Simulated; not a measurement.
# Rb2PtCl6, r2SCAN: a self-consistent calculation at fixed positions

Program: an electronic-structure code (development build), plane waves with its own PAW datasets. The cell is a known structure type with other elements put in, at an estimated volume, with no exact symmetry. It was generated, and needn't be a real material.

## Input

Lengths are in Å, energies in eV and positions fractional. Keys for the starting density, mixing and convergence are left out.

```yaml
crystal:
  lattice:
    - [0.00947163, 4.9076041, 4.89925448]
    - [4.88925132, -0.00582186, 4.91454797]
    - [4.87748972, 4.91113498, 0.00593975]
  atoms:
    - { symbol: Rb, position: [0.249363, 0.240825, 0.241908] }
    - { symbol: Rb, position: [0.744581, 0.740305, 0.751399] }
    - { symbol: Pt, position: [0.995891, 0.996318, 0.000186] }
    - { symbol: Cl, position: [0.747644, 0.233004, 0.254081] }
    - { symbol: Cl, position: [0.249584, 0.768632, 0.240148] }
    - { symbol: Cl, position: [0.251946, 0.732449, 0.758171] }
    - { symbol: Cl, position: [0.766853, 0.235404, 0.749965] }
    - { symbol: Cl, position: [0.231276, 0.237149, 0.768336] }
    - { symbol: Cl, position: [0.769945, 0.75989, 0.219107] }
kpoints:
  mp_grid: { grid: [3, 3, 3], shift: [0.0, 0.5, 0.5] }
magnetization:
  spin_polarized: false
scf:
  occupations: { method: fermi_dirac }
  lower_state_search: "off"
hamiltonian:
  pseudopotentials: { kind: paw }
  xc: r2scan
basis:
  ecutwfc: 500
```

## Result

- Free energy: -25606.9980 eV per cell, -2845.2220 eV per atom (its zero depends on the PAW datasets)
- Energy extrapolated to zero smearing: -25606.9979 eV per cell
- Valence electrons: 78
- k-points at the start of the run: 14
- Spin: not polarised

Electrons near each atom are the smooth valence density's integral over a sphere (radii in Å: Rb 1.40, Pt 1.40, Cl 1.28). The spheres may overlap, only waves up to 11 Å⁻¹ are summed, and the values aren't ionic charges.

| Atom | Electrons |
|---|---|
| Rb 1 | 7.46 |
| Rb 2 | 7.46 |
| Pt 3 | 17.01 |
| Cl 4 | 6.20 |
| Cl 5 | 6.20 |
| Cl 6 | 6.17 |
| Cl 7 | 6.22 |
| Cl 8 | 6.25 |
| Cl 9 | 6.29 |

Long-wave Fourier components of the smooth valence density, as its integral over the cell times exp(-iG·r), in electrons:

| h k l | d, Å | Re | Im |
|---|---|---|---|
| 0 1 0 | 5.669 | 17.3 | 0.36 |
| 1 1 1 | 5.660 | 15.6 | 0.74 |
| 0 0 1 | 5.651 | 17.9 | 0.08 |
| 1 0 0 | 5.645 | 16.9 | 0.31 |
| 1 0 1 | 4.912 | 12.4 | 0.05 |
| 1 1 0 | 4.904 | 12.5 | 0.14 |
| 0 1 1 | 4.879 | 12.4 | -0.76 |
| 0 1 -1 | 3.474 | 13.5 | 2.49 |
| 2 1 1 | 3.467 | 13.3 | 3.02 |
| 1 2 1 | 3.466 | 13.2 | 0.07 |
| 1 -1 0 | 3.462 | 13.5 | 0.76 |
| 1 1 2 | 3.461 | 13.1 | 2.17 |
| 1 0 -1 | 3.451 | 13.5 | -0.35 |
| 1 -1 1 | 2.963 | 9.95 | 0.05 |

This state isn't known to be the ground state.
